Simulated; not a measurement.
# ReSrAs4, r2SCAN: a self-consistent calculation at fixed positions

Program: an electronic-structure code (development build), plane waves with its own PAW datasets. The cell is a crystal's, with a point defect. It was generated, and needn't be a real material.

## Input

Lengths are in Å, energies in eV and positions fractional. Keys for the starting density, mixing and convergence are left out.

```yaml
crystal:
  lattice:
    - [0.007707, 3.514033, 0.019421]
    - [4.891949, -1.746387, -0.056065]
    - [-0.820562, 1.71623, -7.083366]
  atoms:
    - { symbol: Re, position: [0.182446, 0.113075, 0.793204] }
    - { symbol: Sr, position: [0.828148, 0.909158, 0.198791] }
    - { symbol: As, position: [0.337948, 0.711621, 0.919902] }
    - { symbol: As, position: [0.62722, 0.293972, 0.080643] }
    - { symbol: As, position: [0.817456, 0.263943, 0.53343] }
    - { symbol: As, position: [0.153087, 0.748961, 0.456985] }
kpoints:
  mp_grid: { grid: [6, 4, 3], shift: [0.5, 0.0, 0.0] }
magnetization:
  spin_polarized: false
scf:
  occupations: { method: gaussian, width: 0.0506 }
  lower_state_search: "off"
hamiltonian:
  pseudopotentials: { kind: paw }
  xc: r2scan
basis:
  ecutwfc: 500
```

## Result

- Free energy: -33891.8428 eV per cell, -5648.6405 eV per atom (its zero depends on the PAW datasets)
- Energy extrapolated to zero smearing: -33891.8407 eV per cell
- Valence electrons: 85
- k-points at the start of the run: 36
- Spin: not polarised

Electrons near each atom are the smooth valence density's integral over a sphere (radii in Å: Re 1.40, Sr 1.40, As 1.40). The spheres may overlap, only waves up to 11 Å⁻¹ are summed, and the values aren't ionic charges.

| Atom | Electrons |
|---|---|
| Re 1 | 13.32 |
| Sr 2 | 8.54 |
| As 3 | 14.01 |
| As 4 | 14.11 |
| As 5 | 14.05 |
| As 6 | 14.06 |

Long-wave Fourier components of the smooth valence density, as its integral over the cell times exp(-iG·r), in electrons:

| h k l | d, Å | Re | Im |
|---|---|---|---|
| 0 0 1 | 7.100 | 3.62 | 3.94 |
| 0 1 0 | 4.868 | 7.26 | -3.51 |
| 0 1 -1 | 4.230 | -4.95 | -3.23 |
| 0 1 1 | 3.830 | 3.75 | 1.98 |
| 0 0 2 | 3.550 | 18.7 | 2.67 |
| 1 0 0 | 3.256 | 3.48 | -3.98 |
| 1 -1 1 | 3.234 | 6.15 | 3.44 |
| 1 -1 0 | 3.198 | -18.7 | -5.35 |
| 1 0 1 | 3.190 | -3.86 | -1.63 |
| 0 1 -2 | 3.025 | 9.41 | 0.65 |
| 1 0 -1 | 2.773 | -31.2 | -4.01 |
| 1 -1 2 | 2.741 | -35.1 | -1.99 |
| 0 1 2 | 2.734 | -31.0 | 3.32 |
| 1 -1 -1 | 2.676 | 13.3 | -1.79 |

This state isn't known to be the ground state.
